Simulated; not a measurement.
# Cd6Lu2, r2SCAN: a self-consistent calculation at fixed positions

Program: an electronic-structure code (development build), plane waves with its own PAW datasets. The cell is a known structure type with other elements put in, at an estimated volume, with no exact symmetry. It was generated, and needn't be a real material.

## Input

Lengths are in Å, energies in eV and positions fractional. Keys for the starting density, mixing and convergence are left out.

```yaml
crystal:
  lattice:
    - [3.57608417, 5.29881714, -0.01801021]
    - [3.57647548, -5.29908232, -0.01768147]
    - [0.02385007, 0.00014898, -4.80620009]
  atoms:
    - { symbol: Cd, position: [0.298547, 0.098587, 0.785869] }
    - { symbol: Cd, position: [0.730768, 0.884733, 0.253869] }
    - { symbol: Cd, position: [0.128115, 0.329672, 0.267221] }
    - { symbol: Cd, position: [0.879833, 0.733389, 0.751372] }
    - { symbol: Lu, position: [0.364936, 0.642023, 0.730725] }
    - { symbol: Lu, position: [0.648497, 0.379317, 0.275739] }
    - { symbol: Cd, position: [0.833284, 0.190954, 0.768024] }
    - { symbol: Cd, position: [0.177943, 0.830316, 0.244692] }
kpoints:
  mp_grid: { grid: [3, 3, 4], shift: [0.0, 0.0, 0.0] }
magnetization:
  spin_polarized: false
scf:
  occupations: { method: fermi_dirac }
  lower_state_search: "off"
hamiltonian:
  pseudopotentials: { kind: paw }
  xc: r2scan
basis:
  ecutwfc: 500
```

## Result

- Free energy: -79098.1244 eV per cell, -9887.2655 eV per atom (its zero depends on the PAW datasets)
- Energy extrapolated to zero smearing: -79098.0775 eV per cell
- Valence electrons: 170
- k-points at the start of the run: 19
- Spin: not polarised

Electrons near each atom are the smooth valence density's integral over a sphere (radii in Å: Cd 1.40, Lu 1.40). The spheres may overlap, only waves up to 11 Å⁻¹ are summed, and the values aren't ionic charges.

| Atom | Electrons |
|---|---|
| Cd 1 | 18.84 |
| Cd 2 | 18.85 |
| Cd 3 | 18.84 |
| Cd 4 | 18.88 |
| Lu 5 | 22.75 |
| Lu 6 | 22.73 |
| Cd 7 | 18.80 |
| Cd 8 | 18.84 |

Long-wave Fourier components of the smooth valence density, as its integral over the cell times exp(-iG·r), in electrons:

| h k l | d, Å | Re | Im |
|---|---|---|---|
| 0 1 0 | 5.929 | 2.45 | 4.55 |
| 1 0 0 | 5.928 | 6.62 | 0.64 |
| 1 -1 0 | 5.299 | 3.81 | -0.27 |
| 0 0 1 | 4.806 | -1.80 | -0.30 |
| 1 0 1 | 3.748 | 12.9 | -4.49 |
| 0 1 1 | 3.748 | -2.10 | 4.80 |
| 0 1 -1 | 3.719 | 17.8 | -7.78 |
| 1 0 -1 | 3.718 | -8.01 | 0.40 |
| 1 1 0 | 3.576 | 18.0 | -0.39 |
| 1 -1 1 | 3.560 | -8.30 | -4.46 |
| 1 -1 -1 | 3.560 | 7.96 | -2.45 |
| 1 -2 0 | 3.167 | 0.80 | -15.0 |
| 2 -1 0 | 3.167 | 2.59 | 9.85 |
| 0 2 0 | 2.964 | -34.0 | 11.8 |

This state isn't known to be the ground state.
